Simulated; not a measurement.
# K2Y2S2, a composed functional: a self-consistent calculation at fixed positions

Program: an electronic-structure code (development build), plane waves with its own PAW datasets. The cell is a known structure type with other elements put in, at an estimated volume. It was generated, and needn't be a real material.

## Input

Lengths are in Å, energies in eV and positions fractional. Keys for the starting density, mixing and convergence are left out.

```yaml
crystal:
  lattice:
    - [2.843695, 4.92542, 0.0]
    - [-2.843695, 4.92542, 0.0]
    - [0.0, 0.0, 9.340486]
  atoms:
    - { symbol: K, position: [0.0, 0.0, 0.0] }
    - { symbol: K, position: [0.0, 0.0, 0.5] }
    - { symbol: "Y", position: [0.6667, 0.6666, 0.25] }
    - { symbol: "Y", position: [0.3334, 0.3333, 0.75] }
    - { symbol: S, position: [0.3333, 0.3334, 0.25] }
    - { symbol: S, position: [0.6666, 0.6667, 0.75] }
kpoints:
  mp_grid: { grid: [2, 2, 1], shift: [0, 0, 0] }
magnetization:
  spin_polarized: false
scf:
  occupations: { method: fermi_dirac, width: 0.1468 }
hamiltonian:
  pseudopotentials: { kind: paw }
  xc:
    exchange: pbe
    correlation: pbe
    exx: { coeff: 0.482, omega: 0.329 }
basis:
  ecutwfc: 420
```

## Result

The hybrid ran on the mesh above. Its free energy and density were then corrected to a 4×4×2 mesh, by adding the change that a PBE run showed between the two meshes.

- Free energy: -12591.8434 eV per cell, -2098.6406 eV per atom (its zero depends on the PAW datasets)
- Valence electrons: 52
- k-points at the start of the run: 3
- Spin: not polarised

Electrons near each atom are the smooth valence density's integral over a sphere (radii in Å: K 1.40, Y 1.40, S 1.32). The spheres may overlap, only waves up to 11 Å⁻¹ are summed, and the values aren't ionic charges.

| Atom | Electrons |
|---|---|
| K 1 | 7.82 |
| K 2 | 7.82 |
| Y 3 | 8.52 |
| Y 4 | 8.52 |
| S 5 | 5.08 |
| S 6 | 5.08 |

Long-wave Fourier components of the smooth valence density, as its integral over the cell times exp(-iG·r), in electrons:

| h k l | d, Å | Re | Im |
|---|---|---|---|
| 0 1 0 | 4.925 | 1.31 | 0.00 |
| 1 0 0 | 4.925 | 1.31 | 0.00 |
| 1 1 0 | 4.925 | 1.32 | 0.00 |
| 0 0 2 | 4.670 | -10.1 | 0.00 |
| 0 1 1 | 4.357 | 4.89 | 0.01 |
| 0 1 -1 | 4.357 | -4.89 | -0.01 |
| 1 0 1 | 4.357 | 4.89 | -0.01 |
| 1 0 -1 | 4.357 | -4.89 | 0.01 |
| 1 1 1 | 4.357 | -4.89 | 0.00 |
| 1 1 -1 | 4.357 | 4.89 | 0.00 |
| 0 1 2 | 3.389 | 20.0 | 0.00 |
| 0 1 -2 | 3.389 | 20.0 | 0.00 |
| 1 0 2 | 3.389 | 20.0 | 0.00 |
| 1 0 -2 | 3.389 | 20.0 | 0.00 |

This state isn't known to be the ground state.
